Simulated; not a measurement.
# Cr2Se2, PBE +U: a self-consistent calculation at fixed positions

Program: an electronic-structure code (development build), plane waves with its own PAW datasets. The cell is a known structure type with other elements put in, at an estimated volume. It was generated, and needn't be a real material.

## Input

Lengths are in Å, energies in eV and positions fractional. Keys for the starting density, mixing and convergence are left out.

```yaml
crystal:
  lattice:
    - [5.52541831, 2.76270915, 2.76270915]
    - [2.76270915, 5.52541831, 2.76270915]
    - [2.76270915, 2.76270915, 5.52541831]
  atoms:
    - { symbol: Cr, position: [0.0, 0.0, 0.0], spin: 4.0 }
    - { symbol: Cr, position: [0.5, 0.5, 0.5], spin: 4.0 }
    - { symbol: Se, position: [0.25, 0.25, 0.25] }
    - { symbol: Se, position: [0.75, 0.75, 0.75] }
kpoints:
  mp_grid: { grid: [5, 5, 5], shift: [0.5, 0.5, 0.5] }
magnetization:
  spin_polarized: true
scf:
  occupations: { method: gaussian, width: 0.0153 }
  lower_state_search: "off"
hamiltonian:
  pseudopotentials: { kind: paw }
  xc: pbe
  hubbard:
    projectors: all-electron-ortho-atomic
    sites: [{ species: Cr, l: d, u_eff: 5.69 }]
basis:
  ecutwfc: 420
```

## Result

- Free energy: -17690.8216 eV per cell, -4422.7054 eV per atom (its zero depends on the PAW datasets)
- Energy extrapolated to zero smearing: -17690.8216 eV per cell
- Valence electrons: 60
- k-points at the start of the run: 19
- Spin: collinear
- Total spin moment of the cell: about 8.0 μB

Electrons near each atom are the smooth valence density's integral over a sphere (radii in Å: Cr 1.40, Se 1.40). The spheres may overlap, only waves up to 11 Å⁻¹ are summed, and the values aren't ionic charges. The spin moments are the program's own, from other spheres that don't overlap.

| Atom | Electrons | Spin moment, μB |
|---|---|---|
| Cr 1 | 12.88 | 4.01 |
| Cr 2 | 12.88 | 4.01 |
| Se 3 | 15.03 | -0.38 |
| Se 4 | 15.03 | -0.38 |

Long-wave Fourier components of the smooth valence density, as the integral over the cell of the density times exp(-iG·r), in electrons:

| h k l | d, Å | Re | Im |
|---|---|---|---|
| 1 1 0 | 3.190 | -3.13 | 0.00 |
| 0 1 1 | 3.190 | -3.13 | 0.00 |
| 1 0 1 | 3.190 | -3.13 | 0.00 |
| 2 2 2 | 3.190 | -3.11 | 0.00 |
| 1 2 1 | 2.763 | 38.4 | 0.00 |
| 2 1 1 | 2.763 | 38.4 | 0.00 |
| 1 1 2 | 2.763 | 38.4 | 0.00 |
| 0 1 -1 | 1.954 | 28.3 | 0.00 |
| 1 0 -1 | 1.954 | 28.3 | 0.00 |
| 1 -1 0 | 1.954 | 28.3 | 0.00 |
| 2 3 3 | 1.954 | 28.3 | 0.00 |
| 3 2 3 | 1.954 | 28.3 | 0.00 |
| 3 3 2 | 1.954 | 28.3 | 0.00 |
| 0 0 2 | 1.666 | -1.92 | 0.00 |

This state isn't known to be the ground state.
